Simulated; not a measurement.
# H8Ba4, r2SCAN: a self-consistent calculation at fixed positions

Program: an electronic-structure code (development build), plane waves with its own PAW datasets. The cell is strained, with displaced atoms. It was generated, and needn't be a real material.

## Input

Lengths are in Å, energies in eV and positions fractional. Keys for the starting density, mixing and convergence are left out.

```yaml
crystal:
  lattice:
    - [6.718671, -0.018768, 0.040323]
    - [-0.011517, 4.103927, -0.006148]
    - [0.046652, -0.01159, 7.727048]
  atoms:
    - { symbol: H, position: [0.042784, 0.257359, 0.166973] }
    - { symbol: H, position: [0.45855, 0.741783, 0.690571] }
    - { symbol: H, position: [0.533654, 0.261977, 0.32766] }
    - { symbol: H, position: [0.959537, 0.747265, 0.818492] }
    - { symbol: Ba, position: [0.263868, 0.237871, 0.89045] }
    - { symbol: Ba, position: [0.240332, 0.737035, 0.39421] }
    - { symbol: Ba, position: [0.758531, 0.263277, 0.610041] }
    - { symbol: Ba, position: [0.736794, 0.755786, 0.099818] }
    - { symbol: H, position: [0.647687, 0.241994, 0.916543] }
    - { symbol: H, position: [0.857798, 0.746356, 0.421095] }
    - { symbol: H, position: [0.147672, 0.246701, 0.584801] }
    - { symbol: H, position: [0.355088, 0.746983, 0.090092] }
kpoints:
  mp_grid: { grid: [3, 5, 3], shift: [0.0, 0.5, 0.5] }
magnetization:
  spin_polarized: false
scf:
  occupations: { method: fermi_dirac }
  lower_state_search: "off"
hamiltonian:
  pseudopotentials: { kind: paw }
  xc: r2scan
basis:
  ecutwfc: 500
```

## Result

- Free energy: -23992.8609 eV per cell, -1999.4051 eV per atom (its zero depends on the PAW datasets)
- Energy extrapolated to zero smearing: -23992.8609 eV per cell
- Valence electrons: 48
- k-points at the start of the run: 23
- Spin: not polarised

Electrons near each atom are the smooth valence density's integral over a sphere (radii in Å: H 0.66, Ba 1.40). The spheres may overlap, only waves up to 11 Å⁻¹ are summed, and the values aren't ionic charges.

| Atom | Electrons |
|---|---|
| H 1 | 0.62 |
| H 2 | 0.63 |
| H 3 | 0.62 |
| H 4 | 0.63 |
| Ba 5 | 7.36 |
| Ba 6 | 7.36 |
| Ba 7 | 7.36 |
| Ba 8 | 7.36 |
| H 9 | 0.68 |
| H 10 | 0.67 |
| H 11 | 0.67 |
| H 12 | 0.67 |

Long-wave Fourier components of the smooth valence density, as its integral over the cell times exp(-iG·r), in electrons:

| h k l | d, Å | Re | Im |
|---|---|---|---|
| 0 0 1 | 7.727 | 0.25 | 0.65 |
| 1 0 0 | 6.718 | -0.42 | -0.08 |
| 1 0 1 | 5.100 | -2.25 | 0.33 |
| 1 0 -1 | 5.040 | -1.62 | 0.36 |
| 0 1 0 | 4.104 | -0.44 | 0.01 |
| 0 0 2 | 3.863 | 4.21 | 0.06 |
| 0 1 -1 | 3.629 | -8.93 | -0.12 |
| 0 1 1 | 3.620 | 11.0 | 0.29 |
| 1 -1 0 | 3.511 | -0.01 | -0.24 |
| 1 1 0 | 3.494 | -0.07 | -0.08 |
| 1 0 2 | 3.367 | 13.0 | 0.18 |
| 2 0 0 | 3.359 | -14.3 | 0.07 |
| 1 0 -2 | 3.332 | -12.5 | 0.60 |
| 1 -1 1 | 3.207 | 10.7 | 0.27 |

This state isn't known to be the ground state.
